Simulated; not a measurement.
# Cm2O2, r2SCAN +U with spin-orbit coupling: a self-consistent calculation at fixed positions

Program: an electronic-structure code (development build), plane waves with its own PAW datasets. The cell is strained, with displaced atoms. It was generated, and needn't be a real material.

## Input

Lengths are in Å, energies in eV and positions fractional. Keys for the starting density, mixing and convergence are left out.

```yaml
crystal:
  lattice:
    - [-2.493841, 0.005082, 2.551146]
    - [2.444839, -0.01857, 2.502143]
    - [-0.023652, 4.994131, -0.013487]
  atoms:
    - { symbol: Cm, position: [0.030759, 0.990301, 0.97733], spin: 7, spin_axis: [-0.00474, 0.99999, -0.0027] }
    - { symbol: Cm, position: [0.489129, 0.469966, 0.52957], spin: -7, spin_axis: [-0.00474, 0.99999, -0.0027] }
    - { symbol: O, position: [0.012156, 0.003312, 0.492125] }
    - { symbol: O, position: [0.47236, 0.478315, 0.978744] }
kpoints:
  mp_grid: { grid: [5, 5, 4], shift: [0.5, 0.5, 0.0] }
magnetization:
  noncollinear: true
  spin_orbit: true
scf:
  occupations: { method: cold, width: 0.1513 }
hamiltonian:
  pseudopotentials: { kind: paw_fr }
  xc: r2scan
  hubbard:
    sites: [{ species: Cm, l: f, u_eff: 5.55 }]
    projectors: all-electron-ortho-atomic
basis:
  ecutwfc: 500
```

## Result

- Free energy: -33490.1763 eV per cell, -8372.5441 eV per atom (its zero depends on the PAW datasets)
- Energy extrapolated to zero smearing: -33490.1747 eV per cell
- Valence electrons: 48
- k-points at the start of the run: 100
- Spin: spinor wavefunctions
- Total spin moment of the cell: about (0.0, 0.0, 0.0) μB

Electrons near each atom are the smooth valence density's integral over a sphere (radii in Å: Cm 1.40, O 0.95). The spheres may overlap, only waves up to 11 Å⁻¹ are summed, and the values aren't ionic charges. The spin moments are the program's own, under a smooth weight round each atom that overlaps its neighbours', so an atom can show some of a neighbour's spin and they needn't add up to the total.

| Atom | Electrons | Spin moment (x, y, z), μB |
|---|---|---|
| Cm 1 | 15.50 | -0.03, 6.17, -0.02 |
| Cm 2 | 15.53 | 0.03, -6.17, 0.02 |
| O 3 | 5.71 | 0.00, -0.08, 0.00 |
| O 4 | 5.75 | 0.00, 0.06, 0.00 |

Eigenvalues of the Hubbard occupation matrices (spin and orbital together):

- Cm 1 5f: 0.01 0.01 0.01 0.01 0.02 0.02 0.02 0.99 0.99 1.00 1.00 1.00 1.00 1.00
- Cm 2 5f: 0.01 0.01 0.01 0.01 0.01 0.02 0.03 0.99 0.99 0.99 1.00 1.00 1.00 1.00

Long-wave Fourier components of the smooth valence density, as the integral over the cell of the density times exp(-iG·r), in electrons:

| h k l | d, Å | Re | Im |
|---|---|---|---|
| 0 0 1 | 4.994 | 0.04 | 5.04 |
| 1 0 0 | 3.567 | -0.13 | -4.15 |
| 0 1 0 | 3.497 | 0.23 | -2.16 |
| 1 0 1 | 2.907 | 9.86 | -2.77 |
| 1 0 -1 | 2.898 | 8.90 | -0.34 |
| 0 1 -1 | 2.879 | 8.93 | 2.90 |
| 0 1 1 | 2.850 | 9.40 | 0.58 |
| 1 1 0 | 2.526 | 23.1 | 1.79 |
| 0 0 2 | 2.497 | 22.3 | 0.80 |
| 1 -1 0 | 2.469 | 22.7 | -2.89 |
| 1 1 -1 | 2.259 | 0.38 | -3.47 |
| 1 1 1 | 2.249 | -0.30 | 1.22 |
| 1 -1 1 | 2.222 | 0.23 | 1.79 |
| 1 -1 -1 | 2.205 | -0.47 | -2.81 |

This state isn't known to be the ground state. An open f shell has many self-consistent states, and a run often ends in a higher one.
